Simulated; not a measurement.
# Br2F6Li2, PBE: a self-consistent calculation at fixed positions

Program: an electronic-structure code (development build), plane waves with its own PAW datasets. The cell is a known structure type with other elements put in, at an estimated volume. It was generated, and needn't be a real material.

## Input

Lengths are in Å, energies in eV and positions fractional. Keys for the starting density, mixing and convergence are left out.

```yaml
crystal:
  lattice:
    - [2.719019, 4.709477, 0.0]
    - [-2.719019, 4.709477, 0.0]
    - [0.0, 0.0, 5.133612]
  atoms:
    - { symbol: Br, position: [0.3333, 0.3334, 0.25] }
    - { symbol: Br, position: [0.6666, 0.6667, 0.75] }
    - { symbol: F, position: [0.33, 0.67, 0.0] }
    - { symbol: F, position: [0.33, 0.0, 0.5] }
    - { symbol: F, position: [0.0, 0.33, 0.0] }
    - { symbol: F, position: [0.67, 0.33, 0.5] }
    - { symbol: F, position: [0.67, 0.0, 0.0] }
    - { symbol: F, position: [0.0, 0.67, 0.5] }
    - { symbol: Li, position: [0.0, 0.0, 0.25] }
    - { symbol: Li, position: [0.0, 0.0, 0.75] }
kpoints:
  mp_grid: { grid: [4, 4, 4], shift: [0.0, 0.0, 0.0] }
magnetization:
  spin_polarized: false
scf:
  occupations: { method: fermi_dirac }
  lower_state_search: "off"
hamiltonian:
  pseudopotentials: { kind: paw }
  xc: pbe
basis:
  ecutwfc: 420
```

## Result

- Free energy: -10820.4111 eV per cell, -1082.0411 eV per atom (its zero depends on the PAW datasets)
- Energy extrapolated to zero smearing: -10820.3288 eV per cell
- Valence electrons: 62
- k-points at the start of the run: 24
- Spin: not polarised

Electrons near each atom are the smooth valence density's integral over a sphere (radii in Å: Br 1.40, F 0.96, Li 1.40). The spheres may overlap, only waves up to 11 Å⁻¹ are summed, and the values aren't ionic charges.

| Atom | Electrons |
|---|---|
| Br 1 | 5.83 |
| Br 2 | 5.83 |
| F 3 | 6.62 |
| F 4 | 6.62 |
| F 5 | 6.62 |
| F 6 | 6.62 |
| F 7 | 6.62 |
| F 8 | 6.62 |
| Li 9 | 2.77 |
| Li 10 | 2.77 |

Long-wave Fourier components of the smooth valence density, as its integral over the cell times exp(-iG·r), in electrons:

| h k l | d, Å | Re | Im |
|---|---|---|---|
| 0 1 0 | 4.710 | 0.30 | 0.00 |
| 1 0 0 | 4.710 | 0.30 | 0.00 |
| 1 1 0 | 4.710 | 0.30 | 0.00 |
| 0 1 1 | 3.470 | -5.74 | 0.00 |
| 0 1 -1 | 3.470 | 5.74 | 0.00 |
| 1 0 1 | 3.470 | -5.74 | 0.00 |
| 1 0 -1 | 3.470 | 5.74 | 0.00 |
| 1 1 1 | 3.470 | 5.74 | 0.00 |
| 1 1 -1 | 3.470 | -5.74 | 0.00 |
| 1 -1 0 | 2.719 | -7.56 | 0.00 |
| 1 2 0 | 2.719 | -7.56 | 0.00 |
| 2 1 0 | 2.719 | -7.56 | 0.00 |
| 0 0 2 | 2.567 | 22.4 | 0.00 |
| 1 -1 1 | 2.403 | 0.00 | 24.4 |

This state isn't known to be the ground state.
